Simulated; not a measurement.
# B4Mo4Co4, PBE: a self-consistent calculation at fixed positions

Program: an electronic-structure code (development build), plane waves with its own PAW datasets. The cell is disordered. It was generated, and needn't be a real material.

## Input

Lengths are in Å, energies in eV and positions fractional. Keys for the starting density, mixing and convergence are left out.

```yaml
crystal:
  lattice:
    - [4.585092, -1.05452, -0.449847]
    - [0.008581, 5.158206, -0.059663]
    - [-0.438121, 0.361945, 5.706197]
  atoms:
    - { symbol: B, position: [0.119684, 0.018649, 0.102372] }
    - { symbol: B, position: [0.048809, 0.769364, 0.659823] }
    - { symbol: B, position: [0.376427, 0.858806, 0.017362] }
    - { symbol: B, position: [0.804915, 0.778437, 0.007823] }
    - { symbol: Mo, position: [0.987997, 0.432017, 0.966915] }
    - { symbol: Mo, position: [0.429351, 0.593285, 0.752492] }
    - { symbol: Mo, position: [0.913368, 0.090036, 0.388818] }
    - { symbol: Mo, position: [0.514137, 0.327657, 0.149493] }
    - { symbol: Co, position: [0.212227, 0.132248, 0.78271] }
    - { symbol: Co, position: [0.65991, 0.056804, 0.756471] }
    - { symbol: Co, position: [0.757427, 0.440993, 0.550508] }
    - { symbol: Co, position: [0.067375, 0.685264, 0.324157] }
kpoints:
  mp_grid: { grid: [4, 4, 3], shift: [0.0, 0.5, 0.0] }
magnetization:
  spin_polarized: false
scf:
  occupations: { method: fermi_dirac }
  lower_state_search: "off"
hamiltonian:
  pseudopotentials: { kind: paw }
  xc: pbe
basis:
  ecutwfc: 420
```

## Result

- Free energy: -40946.1115 eV per cell, -3412.1760 eV per atom (its zero depends on the PAW datasets)
- Energy extrapolated to zero smearing: -40945.9207 eV per cell
- Valence electrons: 136
- k-points at the start of the run: 24
- Spin: not polarised

Electrons near each atom are the smooth valence density's integral over a sphere (radii in Å: B 1.15, Mo 1.40, Co 1.39). The spheres may overlap, only waves up to 11 Å⁻¹ are summed, and the values aren't ionic charges.

| Atom | Electrons |
|---|---|
| B 1 | 3.58 |
| B 2 | 3.23 |
| B 3 | 3.01 |
| B 4 | 3.21 |
| Mo 5 | 13.32 |
| Mo 6 | 13.29 |
| Mo 7 | 12.92 |
| Mo 8 | 13.07 |
| Co 9 | 17.89 |
| Co 10 | 17.36 |
| Co 11 | 17.58 |
| Co 12 | 17.38 |

Long-wave Fourier components of the smooth valence density, as the integral over the cell of the density times exp(-iG·r), in electrons:

| h k l | d, Å | Re | Im |
|---|---|---|---|
| 0 0 1 | 5.637 | -2.91 | 19.0 |
| 0 1 0 | 5.031 | -6.59 | -16.4 |
| 1 0 0 | 4.538 | 12.0 | 7.83 |
| 1 0 -1 | 3.885 | -8.79 | 3.05 |
| 1 -1 0 | 3.800 | -9.83 | -12.5 |
| 0 1 1 | 3.776 | 14.9 | 4.78 |
| 0 1 -1 | 3.732 | -9.31 | -16.8 |
| 1 -1 -1 | 3.408 | 18.8 | 2.51 |
| 1 0 1 | 3.265 | -9.38 | -32.4 |
| 1 1 0 | 3.059 | 7.97 | 3.51 |
| 1 -1 1 | 2.945 | -9.17 | 11.7 |
| 1 1 -1 | 2.824 | -32.5 | 12.3 |
| 0 0 2 | 2.819 | -20.0 | 9.16 |
| 1 0 -2 | 2.609 | 1.53 | -4.56 |

This state isn't known to be the ground state. Spin polarisation was switched off, and a magnetic state may lie much lower.
